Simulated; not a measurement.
# Cr2B2, PBE: a self-consistent calculation at fixed positions

Program: an electronic-structure code (development build), plane waves with its own PAW datasets. The cell is strained, with displaced atoms. It was generated, and needn't be a real material.

## Input

Lengths are in Å, energies in eV and positions fractional. Keys for the starting density, mixing and convergence are left out.

```yaml
crystal:
  lattice:
    - [2.96763, 0.003282, 0.001184]
    - [1.479472, -3.903493, 0.001638]
    - [-0.001169, 0.000781, -2.920797]
  atoms:
    - { symbol: Cr, position: [0.141454, 0.702204, 0.769542] }
    - { symbol: Cr, position: [0.846569, 0.293161, 0.240528] }
    - { symbol: B, position: [0.408792, 0.134612, 0.729524] }
    - { symbol: B, position: [0.553192, 0.868461, 0.235976] }
kpoints:
  mp_grid: { grid: [6, 5, 6], shift: [0.0, 0.5, 0.0] }
magnetization:
  spin_polarized: false
scf:
  occupations: { method: fermi_dirac }
  lower_state_search: "off"
hamiltonian:
  pseudopotentials: { kind: paw }
  xc: pbe
basis:
  ecutwfc: 420
```

## Result

- Free energy: -7069.3686 eV per cell, -1767.3422 eV per atom (its zero depends on the PAW datasets)
- Energy extrapolated to zero smearing: -7069.3239 eV per cell
- Valence electrons: 34
- k-points at the start of the run: 92
- Spin: not polarised

Electrons near each atom are the smooth valence density's integral over a sphere (radii in Å: Cr 1.40, B 1.15). The spheres may overlap, only waves up to 11 Å⁻¹ are summed, and the values aren't ionic charges.

| Atom | Electrons |
|---|---|
| Cr 1 | 14.20 |
| Cr 2 | 14.22 |
| B 3 | 3.45 |
| B 4 | 3.45 |

Long-wave Fourier components of the smooth valence density, as its integral over the cell times exp(-iG·r), in electrons:

| h k l | d, Å | Re | Im |
|---|---|---|---|
| 0 1 0 | 3.905 | -3.59 | -0.11 |
| 0 0 1 | 2.921 | 1.65 | -0.06 |
| 1 0 0 | 2.776 | 8.48 | 0.12 |
| 1 1 0 | 2.772 | 8.33 | 0.29 |
| 0 1 -1 | 2.340 | 13.0 | 0.84 |
| 0 1 1 | 2.338 | -13.8 | 0.40 |
| 1 0 -1 | 2.013 | -10.2 | -0.68 |
| 1 0 1 | 2.012 | 11.7 | 0.19 |
| 1 1 -1 | 2.012 | 11.6 | 0.94 |
| 1 1 1 | 2.010 | -10.1 | -0.29 |
| 1 -1 0 | 1.959 | -12.2 | -0.31 |
| 1 2 0 | 1.955 | -12.2 | -0.83 |
| 0 2 0 | 1.953 | -10.8 | -0.31 |
| 1 -1 -1 | 1.627 | -4.66 | -0.24 |

This state isn't known to be the ground state.
